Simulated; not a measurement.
# Y2O4Cu2, PBE with spin-orbit coupling: a self-consistent calculation at fixed positions

Program: an electronic-structure code (development build), plane waves with its own PAW datasets. The cell is strained, with displaced atoms. It was generated, and needn't be a real material.

## Input

Lengths are in Å, energies in eV and positions fractional. Keys for the starting density, mixing and convergence are left out.

```yaml
crystal:
  lattice:
    - [1.838787, 3.153286, -0.012247]
    - [-1.758647, 3.107017, 0.005864]
    - [-0.05836, -0.011874, 11.318917]
  atoms:
    - { symbol: "Y", position: [0.996334, 0.02227, 0.999372] }
    - { symbol: "Y", position: [0.998302, 0.976458, 0.501757] }
    - { symbol: O, position: [0.334061, 0.348453, 0.088413] }
    - { symbol: O, position: [0.655889, 0.664991, 0.596026] }
    - { symbol: O, position: [0.349825, 0.317255, 0.407575] }
    - { symbol: O, position: [0.655432, 0.69088, 0.906874] }
    - { symbol: Cu, position: [0.344989, 0.326332, 0.253882], spin: 1, spin_axis: [-0.00516, -0.00105, 0.99999] }
    - { symbol: Cu, position: [0.66026, 0.674545, 0.753982], spin: 1, spin_axis: [-0.00516, -0.00105, 0.99999] }
kpoints:
  mp_grid: { grid: [6, 6, 2], shift: [0.0, 0.0, 0.5] }
magnetization:
  noncollinear: true
  spin_orbit: true
scf:
  occupations: { method: fermi_dirac }
hamiltonian:
  pseudopotentials: { kind: paw_fr }
  xc: pbe
basis:
  ecutwfc: 420
```

## Result

- Free energy: -23228.5620 eV per cell, -2903.5703 eV per atom (its zero depends on the PAW datasets)
- Energy extrapolated to zero smearing: -23228.5620 eV per cell
- Valence electrons: 84
- k-points at the start of the run: 72
- Spin: spinor wavefunctions, with every site's spin moment under 0.01 μB

Electrons near each atom are the smooth valence density's integral over a sphere (radii in Å: Y 1.40, O 0.95, Cu 1.40). The spheres may overlap, only waves up to 11 Å⁻¹ are summed, and the values aren't ionic charges.

| Atom | Electrons |
|---|---|
| Y 1 | 8.91 |
| Y 2 | 8.89 |
| O 3 | 5.71 |
| O 4 | 5.73 |
| O 5 | 5.76 |
| O 6 | 5.77 |
| Cu 7 | 19.15 |
| Cu 8 | 19.39 |

Long-wave Fourier components of the smooth valence density, as the integral over the cell of the density times exp(-iG·r), in electrons:

| h k l | d, Å | Re | Im |
|---|---|---|---|
| 0 0 1 | 11.319 | 0.16 | 0.42 |
| 0 0 2 | 5.659 | -8.93 | 1.64 |
| 0 0 3 | 3.773 | 0.64 | 0.16 |
| 1 0 0 | 3.153 | -15.6 | 0.39 |
| 1 1 0 | 3.129 | -12.6 | 0.76 |
| 0 1 0 | 3.084 | -11.4 | 0.39 |
| 1 0 -1 | 3.046 | 33.1 | 0.12 |
| 1 0 1 | 3.030 | -32.4 | 0.75 |
| 1 1 -1 | 3.018 | -34.3 | -0.87 |
| 1 1 1 | 3.015 | 33.8 | -2.31 |
| 0 1 1 | 2.982 | -34.5 | 0.10 |
| 0 1 -1 | 2.970 | 34.2 | -0.57 |
| 0 0 4 | 2.830 | 26.4 | -3.01 |
| 1 0 -2 | 2.766 | 21.2 | 0.72 |

This state isn't known to be the ground state.
